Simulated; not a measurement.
# S8La4Cu4, r2SCAN: a self-consistent calculation at fixed positions

Program: an electronic-structure code (development build), plane waves with its own PAW datasets. The cell is a known structure type with other elements put in, then strained and with its atoms displaced. It was generated, and needn't be a real material.

## Input

Lengths are in Å, energies in eV and positions fractional. Keys for the starting density, mixing and convergence are left out.

```yaml
crystal:
  lattice:
    - [6.537245, -0.015525, -0.023246]
    - [-0.017274, 7.35364, -0.112499]
    - [-0.935341, -0.103816, 6.999088]
  atoms:
    - { symbol: S, position: [0.58422, 0.28136, 0.009544] }
    - { symbol: S, position: [0.41585, 0.768341, 0.50748] }
    - { symbol: S, position: [0.406357, 0.726651, 0.991189] }
    - { symbol: S, position: [0.59189, 0.207063, 0.496299] }
    - { symbol: La, position: [0.304227, 0.044831, 0.209435] }
    - { symbol: La, position: [0.708283, 0.549743, 0.304068] }
    - { symbol: La, position: [0.684774, 0.948996, 0.795086] }
    - { symbol: La, position: [0.318027, 0.456313, 0.696812] }
    - { symbol: S, position: [0.094677, 0.396234, 0.282392] }
    - { symbol: S, position: [0.915953, 0.889868, 0.231517] }
    - { symbol: S, position: [0.921909, 0.612285, 0.72864] }
    - { symbol: S, position: [0.09572, 0.102627, 0.771434] }
    - { symbol: Cu, position: [0.062188, 0.66296, 0.053799] }
    - { symbol: Cu, position: [0.922566, 0.160829, 0.447438] }
    - { symbol: Cu, position: [0.939064, 0.337832, 0.953262] }
    - { symbol: Cu, position: [0.069921, 0.832196, 0.553224] }
kpoints:
  mp_grid: { grid: [3, 3, 3], shift: [0.5, 0.5, 0.0] }
magnetization:
  spin_polarized: false
scf:
  occupations: { method: fermi_dirac }
  lower_state_search: "off"
hamiltonian:
  pseudopotentials: { kind: paw }
  xc: r2scan
basis:
  ecutwfc: 500
```

## Result

- Free energy: -58856.7929 eV per cell, -3678.5496 eV per atom (its zero depends on the PAW datasets)
- Energy extrapolated to zero smearing: -58856.7929 eV per cell
- Valence electrons: 168
- k-points at the start of the run: 14
- Spin: not polarised

Electrons near each atom are the smooth valence density's integral over a sphere (radii in Å: S 1.32, La 1.40, Cu 1.40). The spheres may overlap, only waves up to 11 Å⁻¹ are summed, and the values aren't ionic charges.

| Atom | Electrons |
|---|---|
| S 1 | 5.44 |
| S 2 | 5.50 |
| S 3 | 5.45 |
| S 4 | 5.49 |
| La 5 | 8.17 |
| La 6 | 8.15 |
| La 7 | 8.16 |
| La 8 | 8.15 |
| S 9 | 5.44 |
| S 10 | 5.47 |
| S 11 | 5.45 |
| S 12 | 5.41 |
| Cu 13 | 18.63 |
| Cu 14 | 18.62 |
| Cu 15 | 18.50 |
| Cu 16 | 18.63 |

Long-wave Fourier components of the smooth valence density, as its integral over the cell times exp(-iG·r), in electrons:

| h k l | d, Å | Re | Im |
|---|---|---|---|
| 0 1 0 | 7.351 | -0.11 | 1.71 |
| 0 0 1 | 6.993 | -1.39 | -0.57 |
| 1 0 0 | 6.476 | 52.7 | 0.06 |
| 0 1 -1 | 5.146 | -24.9 | -0.65 |
| 1 0 -1 | 5.111 | -0.43 | 0.91 |
| 0 1 1 | 4.991 | -28.0 | -0.22 |
| 1 -1 0 | 4.881 | -21.2 | -0.53 |
| 1 1 0 | 4.838 | 18.4 | 1.63 |
| 1 0 1 | 4.459 | 2.44 | -2.79 |
| 1 1 -1 | 4.227 | -19.5 | -2.13 |
| 1 -1 -1 | 4.167 | -15.5 | -1.38 |
| 1 -1 1 | 3.856 | -34.9 | 0.23 |
| 1 1 1 | 3.770 | -36.3 | -1.07 |
| 0 2 0 | 3.675 | -21.9 | -1.27 |

This state isn't known to be the ground state.
